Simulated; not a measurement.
# LiO6MoCu2, r2SCAN: a self-consistent calculation at fixed positions

Program: an electronic-structure code (development build), plane waves with its own PAW datasets. The cell is a known structure type with other elements put in, at an estimated volume. It was generated, and needn't be a real material.

## Input

Lengths are in Å, energies in eV and positions fractional. Keys for the starting density, mixing and convergence are left out.

```yaml
crystal:
  lattice:
    - [0.0, 5.109657, 0.0]
    - [5.109657, 0.0, 0.0]
    - [2.554828, 2.554828, -3.625789]
  atoms:
    - { symbol: Li, position: [0.5, 0.5, 0.0] }
    - { symbol: O, position: [0.232, 0.232, 0.536] }
    - { symbol: O, position: [0.768, 0.768, 0.464] }
    - { symbol: Mo, position: [0.0, 0.0, 0.0] }
    - { symbol: Cu, position: [0.75, 0.25, 0.5] }
    - { symbol: Cu, position: [0.25, 0.75, 0.5] }
    - { symbol: O, position: [0.2341, 0.2341, 0.0] }
    - { symbol: O, position: [0.2341, 0.7659, 0.0] }
    - { symbol: O, position: [0.7659, 0.7659, 0.0] }
    - { symbol: O, position: [0.7659, 0.2341, 0.0] }
kpoints:
  mp_grid: { grid: [4, 4, 5], shift: [0.0, 0.0, 0.0] }
magnetization:
  spin_polarized: false
scf:
  occupations: { method: fermi_dirac, width: 0.0414 }
  lower_state_search: "off"
hamiltonian:
  pseudopotentials: { kind: paw }
  xc: r2scan
basis:
  ecutwfc: 500
```

## Result

- Free energy: -21832.3916 eV per cell, -2183.2392 eV per atom (its zero depends on the PAW datasets)
- Energy extrapolated to zero smearing: -21832.3560 eV per cell
- Valence electrons: 91
- k-points at the start of the run: 27
- Spin: not polarised

Electrons near each atom are the smooth valence density's integral over a sphere (radii in Å: Li 1.40, O 0.95, Mo 1.40, Cu 1.40). The spheres may overlap, only waves up to 11 Å⁻¹ are summed, and the values aren't ionic charges.

| Atom | Electrons |
|---|---|
| Li 1 | 4.69 |
| O 2 | 5.89 |
| O 3 | 5.89 |
| Mo 4 | 17.69 |
| Cu 5 | 17.78 |
| Cu 6 | 17.78 |
| O 7 | 5.88 |
| O 8 | 5.88 |
| O 9 | 5.88 |
| O 10 | 5.88 |

Long-wave Fourier components of the smooth valence density, as its integral over the cell times exp(-iG·r), in electrons:

| h k l | d, Å | Re | Im |
|---|---|---|---|
| 0 1 0 | 4.177 | 10.7 | 0.00 |
| 1 0 0 | 4.177 | 10.7 | 0.00 |
| 0 1 1 | 4.177 | 10.7 | 0.00 |
| 1 0 1 | 4.177 | 10.7 | 0.00 |
| 0 0 1 | 3.626 | -9.86 | 0.00 |
| 1 -1 0 | 3.613 | -9.92 | 0.00 |
| 1 1 1 | 3.613 | -9.92 | 0.00 |
| 1 -1 1 | 2.559 | 27.4 | 0.00 |
| 1 1 0 | 2.559 | 27.4 | 0.00 |
| 1 1 2 | 2.559 | 27.4 | 0.00 |
| 1 -1 -1 | 2.559 | 27.4 | 0.00 |
| 0 2 1 | 2.555 | 27.3 | 0.00 |
| 2 0 1 | 2.555 | 27.3 | 0.00 |
| 1 0 2 | 2.185 | 2.58 | 0.00 |

This state isn't known to be the ground state.
